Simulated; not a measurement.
# Au4P6, r2SCAN0: a self-consistent calculation at fixed positions

Program: an electronic-structure code (development build), plane waves with its own PAW datasets. The cell matches entry 2105391 of the Crystallography Open Database, at 1.046 times its volume per atom.

## Input

Lengths are in Å, energies in eV and positions fractional. Keys for the starting density, mixing and convergence are left out.

```yaml
crystal:
  lattice:
    - [5.95069, 0.0, 0.0]
    - [2.975345, -7.327478, 0.0]
    - [1.496624, 0.0, -4.501636]
  atoms:
    - { symbol: Au, position: [0.1086, 0.7828, 0.0] }
    - { symbol: Au, position: [0.8914, 0.2172, 0.0] }
    - { symbol: Au, position: [0.5, 0.5, 0.5] }
    - { symbol: Au, position: [0.0, 0.5, 0.5] }
    - { symbol: P, position: [0.6848, 0.0, 0.526] }
    - { symbol: P, position: [0.3152, 0.0, 0.474] }
    - { symbol: P, position: [0.5526, 0.2422, 0.8188] }
    - { symbol: P, position: [0.2052, 0.2422, 0.1812] }
    - { symbol: P, position: [0.4474, 0.7578, 0.1812] }
    - { symbol: P, position: [0.7948, 0.7578, 0.8188] }
kpoints:
  mp_grid: { grid: [2, 2, 3], shift: [0, 0, 0] }
magnetization:
  spin_polarized: false
scf:
  occupations: { method: fermi_dirac }
hamiltonian:
  pseudopotentials: { kind: paw }
  xc: r2scan0
basis:
  ecutwfc: 500
```

## Result

The hybrid ran on the mesh above. Its free energy and density were then corrected to a 4×3×4 mesh, by adding the change that an r2SCAN run showed between the two meshes.

- Free energy: -57197.2858 eV per cell, -5719.7286 eV per atom (its zero depends on the PAW datasets)
- Valence electrons: 106
- k-points at the start of the run: 6
- Spin: not polarised

Electrons near each atom are the smooth valence density's integral over a sphere (radii in Å: Au 1.40, P 1.39). The spheres may overlap, only waves up to 11 Å⁻¹ are summed, and the values aren't ionic charges.

| Atom | Electrons |
|---|---|
| Au 1 | 17.97 |
| Au 2 | 17.97 |
| Au 3 | 17.97 |
| Au 4 | 17.97 |
| P 5 | 4.66 |
| P 6 | 4.66 |
| P 7 | 4.90 |
| P 8 | 4.90 |
| P 9 | 4.90 |
| P 10 | 4.90 |

Long-wave Fourier components of the smooth valence density, as its integral over the cell times exp(-iG·r), in electrons:

| h k l | d, Å | Re | Im |
|---|---|---|---|
| 0 1 0 | 7.327 | -18.6 | 0.00 |
| 1 0 0 | 5.269 | 17.5 | 0.00 |
| 1 1 0 | 5.269 | 17.5 | 0.00 |
| 0 0 1 | 4.502 | -0.88 | 0.00 |
| 1 0 1 | 4.064 | 15.8 | 0.00 |
| 1 1 1 | 4.064 | 15.8 | 0.00 |
| 0 1 1 | 3.836 | 28.9 | 0.00 |
| 0 1 -1 | 3.836 | 28.9 | 0.00 |
| 1 2 0 | 3.694 | -11.5 | 0.00 |
| 1 -1 0 | 3.694 | -11.5 | 0.00 |
| 0 2 0 | 3.664 | -2.46 | 0.00 |
| 1 2 1 | 3.198 | -5.37 | 0.00 |
| 1 -1 1 | 3.198 | -5.37 | 0.00 |
| 1 0 -1 | 3.013 | 23.2 | 0.00 |

This state isn't known to be the ground state.
